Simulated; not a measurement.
# TeCoCu3S3, r2SCAN: a self-consistent calculation at fixed positions

Program: an electronic-structure code (development build), plane waves with its own PAW datasets. The cell is a known structure type with other elements put in, at an estimated volume. It was generated, and needn't be a real material.

## Input

Lengths are in Å, energies in eV and positions fractional. Keys for the starting density, mixing and convergence are left out.

```yaml
crystal:
  lattice:
    - [3.520411, 2.03251, 3.316692]
    - [-3.520411, 2.03251, 3.316692]
    - [0.0, -4.06502, 3.316692]
  atoms:
    - { symbol: Te, position: [0.25, 0.25, 0.25] }
    - { symbol: Co, position: [0.5691, 0.5691, 0.5691] }
    - { symbol: Cu, position: [0.7684, 0.1991, 0.7684] }
    - { symbol: Cu, position: [0.7684, 0.7684, 0.1991] }
    - { symbol: Cu, position: [0.1991, 0.7684, 0.7684] }
    - { symbol: S, position: [0.9734, 0.4641, 0.9734] }
    - { symbol: S, position: [0.9734, 0.9734, 0.4641] }
    - { symbol: S, position: [0.4641, 0.9734, 0.9734] }
kpoints:
  mp_grid: { grid: [4, 4, 4], shift: [0.0, 0.0, 0.0] }
magnetization:
  spin_polarized: false
scf:
  occupations: { method: fermi_dirac, width: 0.0614 }
  lower_state_search: "off"
hamiltonian:
  pseudopotentials: { kind: paw }
  xc: r2scan
basis:
  ecutwfc: 500
```

## Result

- Free energy: -34733.1153 eV per cell, -4341.6394 eV per atom (its zero depends on the PAW datasets)
- Energy extrapolated to zero smearing: -34733.0319 eV per cell
- Valence electrons: 108
- k-points at the start of the run: 13
- Spin: not polarised

Electrons near each atom are the smooth valence density's integral over a sphere (radii in Å: Te 1.40, Co 1.39, Cu 1.40, S 1.32). The spheres may overlap, only waves up to 11 Å⁻¹ are summed, and the values aren't ionic charges.

| Atom | Electrons |
|---|---|
| Te 1 | 14.32 |
| Co 2 | 16.38 |
| Cu 3 | 18.96 |
| Cu 4 | 18.96 |
| Cu 5 | 18.96 |
| S 6 | 5.67 |
| S 7 | 5.67 |
| S 8 | 5.67 |

Long-wave Fourier components of the smooth valence density, as its integral over the cell times exp(-iG·r), in electrons:

| h k l | d, Å | Re | Im |
|---|---|---|---|
| 0 0 1 | 5.199 | 0.01 | 11.8 |
| 0 1 0 | 5.199 | 0.01 | 11.8 |
| 1 0 0 | 5.199 | 0.01 | 11.8 |
| 0 1 1 | 3.855 | 10.5 | -2.14 |
| 1 0 1 | 3.855 | 10.5 | -2.14 |
| 1 1 0 | 3.855 | 10.5 | -2.14 |
| 1 -1 0 | 3.520 | 8.10 | 0.00 |
| 0 1 -1 | 3.520 | 8.10 | 0.00 |
| 1 0 -1 | 3.520 | 8.10 | 0.00 |
| 1 1 1 | 3.317 | -15.3 | 63.4 |
| 1 -1 1 | 2.915 | -17.1 | -44.8 |
| 1 -1 -1 | 2.915 | -17.1 | 44.8 |
| 1 1 -1 | 2.915 | -17.1 | -44.8 |
| 0 0 2 | 2.599 | -32.5 | -8.68 |

This state isn't known to be the ground state.
